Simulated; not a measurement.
# Pt5Tb, a composed functional: a self-consistent calculation at fixed positions

Program: an electronic-structure code (development build), plane waves with its own PAW datasets. The cell is a known structure type with other elements put in, then strained and with its atoms displaced. It was generated, and needn't be a real material.

## Input

Lengths are in Å, energies in eV and positions fractional. Keys for the starting density, mixing and convergence are left out.

```yaml
crystal:
  lattice:
    - [5.264473, -0.010669, 0.000977]
    - [-2.641477, 4.577822, -0.010075]
    - [0.000794, -0.009001, 4.29031]
  atoms:
    - { symbol: Pt, position: [0.487415, 0.989474, 0.507015] }
    - { symbol: Pt, position: [0.490925, 0.495065, 0.508241] }
    - { symbol: Pt, position: [0.996283, 0.492513, 0.509643] }
    - { symbol: Tb, position: [0.004651, 0.996502, 0.014981] }
    - { symbol: Pt, position: [0.340676, 0.675069, 0.999759] }
    - { symbol: Pt, position: [0.671822, 0.327405, 0.0051] }
kpoints:
  mp_grid: { grid: [4, 4, 4], shift: [0.5, 0.5, 0.5] }
magnetization:
  spin_polarized: false
scf:
  occupations: { method: fermi_dirac }
  lower_state_search: "off"
hamiltonian:
  pseudopotentials: { kind: paw }
  xc: { exchange: { rpbe: 0.82, pbe: 0.18 }, correlation: lyp }
basis:
  ecutwfc: 420
```

## Result

- Free energy: -72542.4070 eV per cell, -12090.4012 eV per atom (its zero depends on the PAW datasets)
- Energy extrapolated to zero smearing: -72542.0776 eV per cell
- Valence electrons: 109
- k-points at the start of the run: 32
- Spin: not polarised

Electrons near each atom are the smooth valence density's integral over a sphere (radii in Å: Pt 1.40, Tb 1.40). The spheres may overlap, only waves up to 11 Å⁻¹ are summed, and the values aren't ionic charges.

| Atom | Electrons |
|---|---|
| Pt 1 | 17.34 |
| Pt 2 | 17.29 |
| Pt 3 | 17.33 |
| Tb 4 | 16.85 |
| Pt 5 | 17.31 |
| Pt 6 | 17.27 |

Long-wave Fourier components of the smooth valence density, as the integral over the cell of the density times exp(-iG·r), in electrons:

| h k l | d, Å | Re | Im |
|---|---|---|---|
| 0 1 0 | 4.572 | -12.6 | 0.25 |
| 1 -1 0 | 4.571 | -14.7 | 0.24 |
| 1 0 0 | 4.554 | -13.8 | -1.48 |
| 0 0 1 | 4.290 | 0.69 | 0.38 |
| 0 1 -1 | 3.135 | 13.1 | 2.23 |
| 1 -1 1 | 3.132 | 10.8 | -2.18 |
| 1 0 -1 | 3.126 | 11.4 | 2.73 |
| 1 -1 -1 | 3.124 | 11.6 | 0.89 |
| 0 1 1 | 3.122 | 12.5 | -1.25 |
| 1 0 1 | 3.120 | 12.1 | 0.00 |
| 1 -2 0 | 2.643 | 19.7 | -1.32 |
| 1 1 0 | 2.633 | 19.8 | -2.19 |
| 2 -1 0 | 2.632 | 19.6 | -2.10 |
| 0 2 0 | 2.286 | 23.4 | 2.81 |

A later search on this cell and these settings reached a state 11 meV per atom lower, so the state above isn't the ground state. Spin polarisation was switched off, and a magnetic state may lie much lower.
